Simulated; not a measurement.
# Se2IO4Lu, PBEsol: a self-consistent calculation at fixed positions

Program: an electronic-structure code (development build), plane waves with its own PAW datasets. The cell is a known structure type with other elements put in, at an estimated volume. It was generated, and needn't be a real material.

## Input

Lengths are in Å, energies in eV and positions fractional. Keys for the starting density, mixing and convergence are left out.

```yaml
crystal:
  lattice:
    - [3.737789, 0.0, 0.0]
    - [0.0, 3.737789, 0.0]
    - [0.0, 0.0, 9.214879]
  atoms:
    - { symbol: Se, position: [0.5, 0.5, 0.7428] }
    - { symbol: Se, position: [0.5, 0.5, 0.2572] }
    - { symbol: I, position: [0.0, 0.0, 0.5] }
    - { symbol: O, position: [0.5, 0.0, 0.86] }
    - { symbol: O, position: [0.0, 0.5, 0.86] }
    - { symbol: O, position: [0.5, 0.0, 0.14] }
    - { symbol: O, position: [0.0, 0.5, 0.14] }
    - { symbol: Lu, position: [0.0, 0.0, 0.0] }
kpoints:
  mp_grid: { grid: [5, 5, 2], shift: [0.5, 0.5, 0.5] }
magnetization:
  spin_polarized: false
scf:
  occupations: { method: fermi_dirac }
  lower_state_search: "off"
hamiltonian:
  pseudopotentials: { kind: paw }
  xc: pbesol
basis:
  ecutwfc: 420
```

## Result

- Free energy: -35134.1200 eV per cell, -4391.7650 eV per atom (its zero depends on the PAW datasets)
- Energy extrapolated to zero smearing: -35134.0726 eV per cell
- Valence electrons: 98
- k-points at the start of the run: 6
- Spin: not polarised

Electrons near each atom are the smooth valence density's integral over a sphere (radii in Å: Se 1.40, I 1.40, O 0.95, Lu 1.40). The spheres may overlap, only waves up to 11 Å⁻¹ are summed, and the values aren't ionic charges.

| Atom | Electrons |
|---|---|
| Se 1 | 14.72 |
| Se 2 | 14.72 |
| I 3 | 14.98 |
| O 4 | 5.59 |
| O 5 | 5.59 |
| O 6 | 5.59 |
| O 7 | 5.59 |
| Lu 8 | 23.18 |

Long-wave Fourier components of the smooth valence density, as its integral over the cell times exp(-iG·r), in electrons:

| h k l | d, Å | Re | Im |
|---|---|---|---|
| 0 0 1 | 9.215 | 21.2 | 0.00 |
| 0 0 2 | 4.607 | 4.05 | 0.00 |
| 0 1 0 | 3.738 | 7.10 | 0.00 |
| 1 0 0 | 3.738 | 7.10 | 0.00 |
| 0 1 1 | 3.464 | 8.40 | 0.00 |
| 0 1 -1 | 3.464 | 8.40 | 0.00 |
| 1 0 1 | 3.464 | 8.40 | 0.00 |
| 1 0 -1 | 3.464 | 8.40 | 0.00 |
| 0 0 3 | 3.072 | -5.73 | 0.00 |
| 0 1 2 | 2.903 | 47.5 | 0.00 |
| 0 1 -2 | 2.903 | 47.5 | 0.00 |
| 1 0 2 | 2.903 | 47.5 | 0.00 |
| 1 0 -2 | 2.903 | 47.5 | 0.00 |
| 1 1 0 | 2.643 | 28.4 | 0.00 |

This state isn't known to be the ground state.
